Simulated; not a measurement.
# TiSm, a composed functional: a self-consistent calculation at fixed positions

Program: an electronic-structure code (development build), plane waves with its own PAW datasets. The cell is a known structure type with other elements put in, at an estimated volume. It was generated, and needn't be a real material.

## Input

Lengths are in Å, energies in eV and positions fractional. Keys for the starting density, mixing and convergence are left out.

```yaml
crystal:
  lattice:
    - [3.52251446, 0.0, 0.0]
    - [0.0, 3.52251446, 0.0]
    - [0.0, 0.0, 3.52251446]
  atoms:
    - { symbol: Ti, position: [0.0, 0.0, 0.0], spin: 1.0 }
    - { symbol: Sm, position: [0.5, 0.5, 0.5], spin: 5.0 }
kpoints:
  mp_grid: { grid: [5, 5, 5], shift: [0, 0, 0] }
magnetization:
  spin_polarized: true
scf:
  occupations: { method: cold, width: 0.0662 }
hamiltonian:
  pseudopotentials: { kind: paw }
  xc:
    exchange: hjs_pbesol
    correlation: pbesol
    exx: { coeff: 0.301, omega: 0.234 }
basis:
  ecutwfc: 420
```

## Result

- Free energy: -10659.7981 eV per cell, -5329.8990 eV per atom (its zero depends on the PAW datasets)
- Energy extrapolated to zero smearing: -10659.7978 eV per cell
- Valence electrons: 28
- k-points at the start of the run: 10
- Spin: collinear
- Total spin moment of the cell: about 6.1 μB

Electrons near each atom are the smooth valence density's integral over a sphere (radii in Å: Ti 1.40, Sm 1.40). The spheres may overlap, only waves up to 11 Å⁻¹ are summed, and the values aren't ionic charges. The spin moments are the program's own, from other spheres that don't overlap.

| Atom | Electrons | Spin moment, μB |
|---|---|---|
| Ti 1 | 10.79 | 0.70 |
| Sm 2 | 13.85 | 5.20 |

Long-wave Fourier components of the smooth valence density, as its integral over the cell times exp(-iG·r), in electrons:

| h k l | d, Å | Re | Im |
|---|---|---|---|
| 0 0 1 | 3.522 | -1.74 | 0.00 |
| 0 1 0 | 3.522 | -1.77 | 0.00 |
| 1 0 0 | 3.522 | -1.77 | 0.00 |
| 0 1 1 | 2.491 | 13.0 | 0.00 |
| 0 1 -1 | 2.491 | 13.0 | 0.00 |
| 1 0 1 | 2.491 | 13.0 | 0.00 |
| 1 0 -1 | 2.491 | 13.0 | 0.00 |
| 1 1 0 | 2.491 | 13.0 | 0.00 |
| 1 -1 0 | 2.491 | 13.0 | 0.00 |
| 1 1 1 | 2.034 | -0.36 | 0.00 |
| 1 1 -1 | 2.034 | -0.36 | 0.00 |
| 1 -1 1 | 2.034 | -0.36 | 0.00 |
| 1 -1 -1 | 2.034 | -0.36 | 0.00 |
| 0 0 2 | 1.761 | 8.23 | 0.00 |

This state isn't known to be the ground state. An open f shell has many self-consistent states, and a run often ends in a higher one.
